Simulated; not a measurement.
# GdS2Na, PBE: a self-consistent calculation at fixed positions

Program: an electronic-structure code (development build), plane waves with its own PAW datasets. The cell is strained, with displaced atoms. It was generated, and needn't be a real material.

## Input

Lengths are in Å, energies in eV and positions fractional. Keys for the starting density, mixing and convergence are left out.

```yaml
crystal:
  lattice:
    - [3.90583, -0.016021, 0.00918]
    - [-1.96679, 3.499701, -0.01618]
    - [0.024445, -2.349943, 6.472374]
  atoms:
    - { symbol: Gd, position: [0.029132, 0.946405, 0.972233] }
    - { symbol: S, position: [0.332901, 0.519417, 0.770312] }
    - { symbol: S, position: [0.773386, 0.49606, 0.232347] }
    - { symbol: Na, position: [0.531863, 0.060712, 0.549564] }
kpoints:
  mp_grid: { grid: [5, 6, 3], shift: [0.0, 0.0, 0.0] }
magnetization:
  spin_polarized: false
scf:
  occupations: { method: fermi_dirac }
  lower_state_search: "off"
hamiltonian:
  pseudopotentials: { kind: paw }
  xc: pbe
basis:
  ecutwfc: 420
```

## Result

- Free energy: -12622.0336 eV per cell, -3155.5084 eV per atom (its zero depends on the PAW datasets)
- Energy extrapolated to zero smearing: -12621.6333 eV per cell
- Valence electrons: 39
- k-points at the start of the run: 46
- Spin: not polarised

Electrons near each atom are the smooth valence density's integral over a sphere (radii in Å: Gd 1.40, S 1.32, Na 1.40). The spheres may overlap, only waves up to 11 Å⁻¹ are summed, and the values aren't ionic charges.

| Atom | Electrons |
|---|---|
| Gd 1 | 15.93 |
| S 2 | 5.54 |
| S 3 | 5.29 |
| Na 4 | 8.38 |

Long-wave Fourier components of the smooth valence density, as its integral over the cell times exp(-iG·r), in electrons:

| h k l | d, Å | Re | Im |
|---|---|---|---|
| 0 0 1 | 6.465 | 8.77 | 5.14 |
| 0 1 -1 | 3.440 | 4.22 | 2.44 |
| 1 -1 0 | 3.364 | 3.84 | -7.14 |
| 1 0 0 | 3.347 | 3.28 | -0.33 |
| 0 1 0 | 3.278 | 10.8 | 1.48 |
| 1 -1 1 | 3.233 | 11.7 | -2.96 |
| 0 0 2 | 3.232 | 10.2 | -0.05 |
| 1 0 -1 | 3.205 | 11.5 | -1.18 |
| 0 1 -2 | 2.842 | 21.2 | 1.25 |
| 1 -1 -1 | 2.785 | 17.7 | -4.56 |
| 1 0 1 | 2.783 | 19.6 | -4.72 |
| 0 1 1 | 2.586 | 2.38 | 8.51 |
| 1 -1 2 | 2.575 | 2.02 | 1.49 |
| 1 0 -2 | 2.554 | 1.93 | -7.03 |

This state isn't known to be the ground state.
